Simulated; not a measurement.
# LuKS2, Hartree-Fock: a self-consistent calculation at fixed positions

Program: an electronic-structure code (development build), plane waves with its own PAW datasets. The cell is strained, with displaced atoms. It was generated, and needn't be a real material.

## Input

Lengths are in Å, energies in eV and positions fractional. Keys for the starting density, mixing and convergence are left out.

```yaml
crystal:
  lattice:
    - [3.84019, 0.003171, 0.014161]
    - [-1.917349, 3.329088, 0.014582]
    - [-1.893036, 1.154818, 7.15509]
  atoms:
    - { symbol: Lu, position: [0.520209, 0.556542, 0.485521] }
    - { symbol: K, position: [0.992659, 0.983473, 0.963706] }
    - { symbol: S, position: [0.244918, 0.83713, 0.712101] }
    - { symbol: S, position: [0.799853, 0.210523, 0.281749] }
kpoints:
  mp_grid: { grid: [3, 3, 2], shift: [0, 0, 0] }
magnetization:
  spin_polarized: false
scf:
  occupations: { method: fermi_dirac }
hamiltonian:
  pseudopotentials: { kind: paw }
  xc: hf
basis:
  ecutwfc: 420
```

## Result

The hybrid ran on the mesh above. Its free energy and density were then corrected to a 6×6×3 mesh, by adding the change that a PBE run showed between the two meshes.

- Free energy: -17914.3903 eV per cell, -4478.5976 eV per atom (its zero depends on the PAW datasets)
- Valence electrons: 46
- k-points at the start of the run: 10
- Spin: not polarised

Electrons near each atom are the smooth valence density's integral over a sphere (radii in Å: Lu 1.40, K 1.40, S 1.32). The spheres may overlap, only waves up to 11 Å⁻¹ are summed, and the values aren't ionic charges.

| Atom | Electrons |
|---|---|
| Lu 1 | 22.77 |
| K 2 | 7.95 |
| S 3 | 5.58 |
| S 4 | 5.60 |

Long-wave Fourier components of the smooth valence density, as its integral over the cell times exp(-iG·r), in electrons:

| h k l | d, Å | Re | Im |
|---|---|---|---|
| 0 0 1 | 7.154 | -17.4 | -0.33 |
| 0 0 2 | 3.577 | 17.2 | 5.68 |
| 1 0 0 | 3.296 | -11.3 | 2.37 |
| 1 -1 -1 | 3.285 | -14.8 | -3.97 |
| 0 1 0 | 3.285 | -8.89 | 6.45 |
| 0 1 1 | 3.192 | 16.2 | -2.12 |
| 1 -1 0 | 3.176 | 17.5 | 3.66 |
| 1 0 -1 | 3.168 | 16.5 | -3.82 |
| 1 0 1 | 2.845 | 25.8 | 0.13 |
| 1 -1 -2 | 2.826 | 25.7 | -1.69 |
| 0 1 -1 | 2.813 | 23.4 | -8.32 |
| 0 1 2 | 2.648 | -11.6 | 5.09 |
| 1 -1 1 | 2.628 | -7.67 | -4.16 |
| 1 0 -2 | 2.615 | -9.82 | 2.85 |

This state isn't known to be the ground state.
